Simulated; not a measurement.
# TmBr3Rb, PBE: a self-consistent calculation at fixed positions

Program: an electronic-structure code (development build), plane waves with its own PAW datasets. The cell is a known structure type with other elements put in, at an estimated volume. It was generated, and needn't be a real material.

## Input

Lengths are in Å, energies in eV and positions fractional. Keys for the starting density, mixing and convergence are left out.

```yaml
crystal:
  lattice:
    - [5.81000383, 0.0, 0.0]
    - [0.0, 5.81000383, 0.0]
    - [0.0, 0.0, 5.81000383]
  atoms:
    - { symbol: Tm, position: [0.0, 0.0, 0.0], spin: 1.0 }
    - { symbol: Br, position: [0.5, 0.0, 0.0] }
    - { symbol: Br, position: [0.0, 0.5, 0.0] }
    - { symbol: Br, position: [0.0, 0.0, 0.5] }
    - { symbol: Rb, position: [0.5, 0.5, 0.5] }
kpoints:
  mp_grid: { grid: [3, 3, 3], shift: [0.0, 0.0, 0.0] }
magnetization:
  spin_polarized: true
scf:
  occupations: { method: fermi_dirac }
hamiltonian:
  pseudopotentials: { kind: paw }
  xc: pbe
basis:
  ecutwfc: 420
```

## Result

- Free energy: -24537.7874 eV per cell, -4907.5575 eV per atom (its zero depends on the PAW datasets)
- Energy extrapolated to zero smearing: -24537.6777 eV per cell
- Valence electrons: 53
- k-points at the start of the run: 14 (the crystal's symmetry wasn't imposed)
- Spin: collinear
- Total spin moment of the cell: about 1.1 μB

Electrons near each atom are the smooth valence density's integral over a sphere (radii in Å: Tm 1.40, Br 1.40, Rb 1.40). The spheres may overlap, only waves up to 11 Å⁻¹ are summed, and the values aren't ionic charges. The spin moments are the program's own, from other spheres that don't overlap.

| Atom | Electrons | Spin moment, μB |
|---|---|---|
| Tm 1 | 20.85 | 1.07 |
| Br 2 | 6.10 | 0.00 |
| Br 3 | 6.10 | 0.00 |
| Br 4 | 6.10 | 0.00 |
| Rb 5 | 7.40 | 0.00 |

Long-wave Fourier components of the smooth valence density, as its integral over the cell times exp(-iG·r), in electrons:

| h k l | d, Å | Re | Im |
|---|---|---|---|
| 0 0 1 | 5.810 | 18.9 | 0.00 |
| 0 1 0 | 5.810 | 18.9 | 0.00 |
| 1 0 0 | 5.810 | 18.9 | 0.00 |
| 0 1 1 | 4.108 | 19.4 | 0.00 |
| 0 1 -1 | 4.108 | 19.4 | 0.00 |
| 1 0 1 | 4.108 | 19.4 | 0.00 |
| 1 0 -1 | 4.108 | 19.4 | 0.00 |
| 1 1 0 | 4.108 | 19.4 | 0.00 |
| 1 -1 0 | 4.108 | 19.4 | 0.00 |
| 1 1 1 | 3.354 | 1.63 | 0.00 |
| 1 1 -1 | 3.354 | 1.63 | 0.00 |
| 1 -1 1 | 3.354 | 1.63 | 0.00 |
| 1 -1 -1 | 3.354 | 1.63 | 0.00 |
| 0 0 2 | 2.905 | 27.7 | 0.00 |

This state isn't known to be the ground state. An open f shell has many self-consistent states, and a run often ends in a higher one.
